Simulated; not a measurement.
# Br4, a composed functional: a self-consistent calculation at fixed positions

Program: an electronic-structure code (development build), plane waves with its own PAW datasets. The cell is a known structure type with other elements put in, at an estimated volume. It was generated, and needn't be a real material.

## Input

Lengths are in Å, energies in eV and positions fractional. Keys for the starting density, mixing and convergence are left out.

```yaml
crystal:
  lattice:
    - [3.243079, 2.319599, 0.0]
    - [3.243079, -2.319599, 0.0]
    - [0.0, 0.0, -8.605957]
  atoms:
    - { symbol: Br, position: [0.1237, 0.8763, 0.8975] }
    - { symbol: Br, position: [0.3763, 0.6237, 0.3975] }
    - { symbol: Br, position: [0.8763, 0.1237, 0.1025] }
    - { symbol: Br, position: [0.6237, 0.3763, 0.6025] }
kpoints:
  mp_grid: { grid: [3, 3, 2], shift: [0, 0, 0] }
magnetization:
  spin_polarized: false
scf:
  occupations: { method: fermi_dirac }
hamiltonian:
  pseudopotentials: { kind: paw }
  xc:
    exchange: hjs_pbesol
    correlation: pbesol
    exx: { coeff: 0.244, omega: 0.197 }
basis:
  ecutwfc: 420
```

## Result

The hybrid ran on the mesh above. Its free energy and density were then corrected to a 5×5×2 mesh, by adding the change that a PBEsol run showed between the two meshes.

- Free energy: -11003.4844 eV per cell, -2750.8711 eV per atom (its zero depends on the PAW datasets)
- Valence electrons: 28
- k-points at the start of the run: 8
- Spin: not polarised

Electrons near each atom are the smooth valence density's integral over a sphere (radii in Å: Br 1.40). The spheres may overlap, only waves up to 11 Å⁻¹ are summed, and the values aren't ionic charges.

| Atom | Electrons |
|---|---|
| Br 1 | 6.24 |
| Br 2 | 6.24 |
| Br 3 | 6.24 |
| Br 4 | 6.24 |

Long-wave Fourier components of the smooth valence density, as its integral over the cell times exp(-iG·r), in electrons:

| h k l | d, Å | Re | Im |
|---|---|---|---|
| 0 0 2 | 4.303 | 5.04 | 0.00 |
| 1 0 1 | 3.456 | 7.86 | 0.00 |
| 1 0 -1 | 3.456 | 7.86 | 0.00 |
| 0 1 1 | 3.456 | 7.86 | 0.00 |
| 0 1 -1 | 3.456 | 7.86 | 0.00 |
| 1 1 0 | 3.243 | 12.3 | 0.00 |
| 0 1 2 | 2.837 | -6.79 | 0.00 |
| 0 1 -2 | 2.837 | 6.79 | 0.00 |
| 1 0 2 | 2.837 | 6.79 | 0.00 |
| 1 0 -2 | 2.837 | -6.79 | 0.00 |
| 1 1 2 | 2.590 | 2.37 | 0.00 |
| 1 1 -2 | 2.590 | 2.37 | 0.00 |
| 1 -1 0 | 2.320 | 0.28 | 0.00 |
| 0 1 3 | 2.284 | -1.82 | 0.00 |

This state isn't known to be the ground state.
